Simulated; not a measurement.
# ZnNiCu2, PBE with spin-orbit coupling: a self-consistent calculation at fixed positions

Program: an electronic-structure code (development build), plane waves with its own PAW datasets. The cell is strained, with displaced atoms. It was generated, and needn't be a real material.

## Input

Lengths are in Å, energies in eV and positions fractional. Keys for the starting density, mixing and convergence are left out.

```yaml
crystal:
  lattice:
    - [3.716892, 0.015979, -0.081189]
    - [0.015979, 3.729845, -0.039887]
    - [-0.081189, -0.039887, 3.699674]
  atoms:
    - { symbol: Zn, position: [0.514168, 0.463809, 0.047678] }
    - { symbol: Ni, position: [0.997185, 0.009901, 0.017435], spin: 2, spin_axis: [-0.02194, -0.01078, 0.9997] }
    - { symbol: Cu, position: [0.020819, 0.491909, 0.498128], spin: 1, spin_axis: [-0.02194, -0.01078, 0.9997] }
    - { symbol: Cu, position: [0.474166, 0.012176, 0.547877], spin: 1, spin_axis: [-0.02194, -0.01078, 0.9997] }
kpoints:
  mp_grid: { grid: [5, 5, 5], shift: [0.5, 0.5, 0.5] }
magnetization:
  noncollinear: true
  spin_orbit: true
scf:
  occupations: { method: fermi_dirac }
hamiltonian:
  pseudopotentials: { kind: paw_fr }
  xc: pbe
basis:
  ecutwfc: 420
```

## Result

- Free energy: -22410.4161 eV per cell, -5602.6040 eV per atom (its zero depends on the PAW datasets)
- Energy extrapolated to zero smearing: -22410.3947 eV per cell
- Valence electrons: 68
- k-points at the start of the run: 125
- Spin: spinor wavefunctions, with every site's spin moment under 0.01 μB

Electrons near each atom are the smooth valence density's integral over a sphere (radii in Å: Zn 1.40, Ni 1.38, Cu 1.40). The spheres may overlap, only waves up to 11 Å⁻¹ are summed, and the values aren't ionic charges.

| Atom | Electrons |
|---|---|
| Zn 1 | 11.50 |
| Ni 2 | 17.62 |
| Cu 3 | 18.68 |
| Cu 4 | 18.69 |

Long-wave Fourier components of the smooth valence density, as the integral over the cell of the density times exp(-iG·r), in electrons:

| h k l | d, Å | Re | Im |
|---|---|---|---|
| 0 1 0 | 3.729 | 5.74 | -5.09 |
| 1 0 0 | 3.714 | 5.65 | -3.53 |
| 0 0 1 | 3.696 | -7.20 | 0.11 |
| 1 0 -1 | 2.679 | 3.69 | 8.11 |
| 0 1 -1 | 2.654 | 6.30 | -5.87 |
| 1 1 0 | 2.642 | -6.78 | 0.43 |
| 1 -1 0 | 2.621 | -6.59 | -2.17 |
| 0 1 1 | 2.598 | 5.62 | 4.24 |
| 1 0 1 | 2.565 | 5.31 | 1.50 |
| 1 1 -1 | 2.198 | 40.8 | 7.10 |
| 1 -1 -1 | 2.154 | 39.7 | 5.83 |
| 1 -1 1 | 2.122 | 39.9 | -6.91 |
| 1 1 1 | 2.104 | 40.6 | -6.05 |
| 0 2 0 | 1.865 | 36.4 | 0.85 |

This state isn't known to be the ground state.
